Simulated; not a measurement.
# Bi2F2I2, a composed functional: a self-consistent calculation at fixed positions

Program: an electronic-structure code (development build), plane waves with its own PAW datasets. The cell is a known structure type with other elements put in, at an estimated volume. It was generated, and needn't be a real material.

## Input

Lengths are in Å, energies in eV and positions fractional. Keys for the starting density, mixing and convergence are left out.

```yaml
crystal:
  lattice:
    - [4.082523, 0.0, 0.0]
    - [0.0, 4.082523, 0.0]
    - [0.0, 0.0, 9.305301]
  atoms:
    - { symbol: Bi, position: [0.0, 0.5, 0.132] }
    - { symbol: Bi, position: [0.5, 0.0, 0.868] }
    - { symbol: F, position: [0.0, 0.0, 0.0] }
    - { symbol: F, position: [0.5, 0.5, 0.0] }
    - { symbol: I, position: [0.0, 0.5, 0.667] }
    - { symbol: I, position: [0.5, 0.0, 0.333] }
kpoints:
  mp_grid: { grid: [3, 3, 1], shift: [0, 0, 0] }
magnetization:
  spin_polarized: false
scf:
  occupations: { method: fermi_dirac, width: 0.0101 }
hamiltonian:
  pseudopotentials: { kind: paw }
  xc:
    exchange: pbe
    correlation: pbe
    exx: { coeff: 0.21, omega: 0.287 }
basis:
  ecutwfc: 420
```

## Result

The hybrid ran on the mesh above. Its free energy and density were then corrected to a 5×5×2 mesh, by adding the change that a PBE run showed between the two meshes.

- Free energy: -41447.9940 eV per cell, -6907.9990 eV per atom (its zero depends on the PAW datasets)
- Valence electrons: 78
- k-points at the start of the run: 3
- Spin: not polarised

Electrons near each atom are the smooth valence density's integral over a sphere (radii in Å: Bi 1.40, F 0.96, I 1.40). The spheres may overlap, only waves up to 11 Å⁻¹ are summed, and the values aren't ionic charges.

| Atom | Electrons |
|---|---|
| Bi 1 | 12.58 |
| Bi 2 | 12.58 |
| F 3 | 6.75 |
| F 4 | 6.75 |
| I 5 | 15.05 |
| I 6 | 15.05 |

Long-wave Fourier components of the smooth valence density, as its integral over the cell times exp(-iG·r), in electrons:

| h k l | d, Å | Re | Im |
|---|---|---|---|
| 0 0 1 | 9.305 | 16.2 | 0.00 |
| 0 0 2 | 4.653 | -2.90 | 0.00 |
| 0 1 1 | 3.739 | 0.00 | -6.65 |
| 0 1 -1 | 3.739 | 0.00 | 6.65 |
| 1 0 1 | 3.739 | 0.00 | 6.65 |
| 1 0 -1 | 3.739 | 0.00 | -6.65 |
| 0 0 3 | 3.102 | 19.1 | 0.00 |
| 0 1 2 | 3.069 | 0.00 | 33.6 |
| 0 1 -2 | 3.069 | 0.00 | -33.6 |
| 1 0 2 | 3.069 | 0.00 | -33.6 |
| 1 0 -2 | 3.069 | 0.00 | 33.6 |
| 1 1 0 | 2.887 | -24.0 | 0.00 |
| 1 -1 0 | 2.887 | -24.0 | 0.00 |
| 1 1 1 | 2.757 | 9.96 | 0.00 |

This state isn't known to be the ground state.
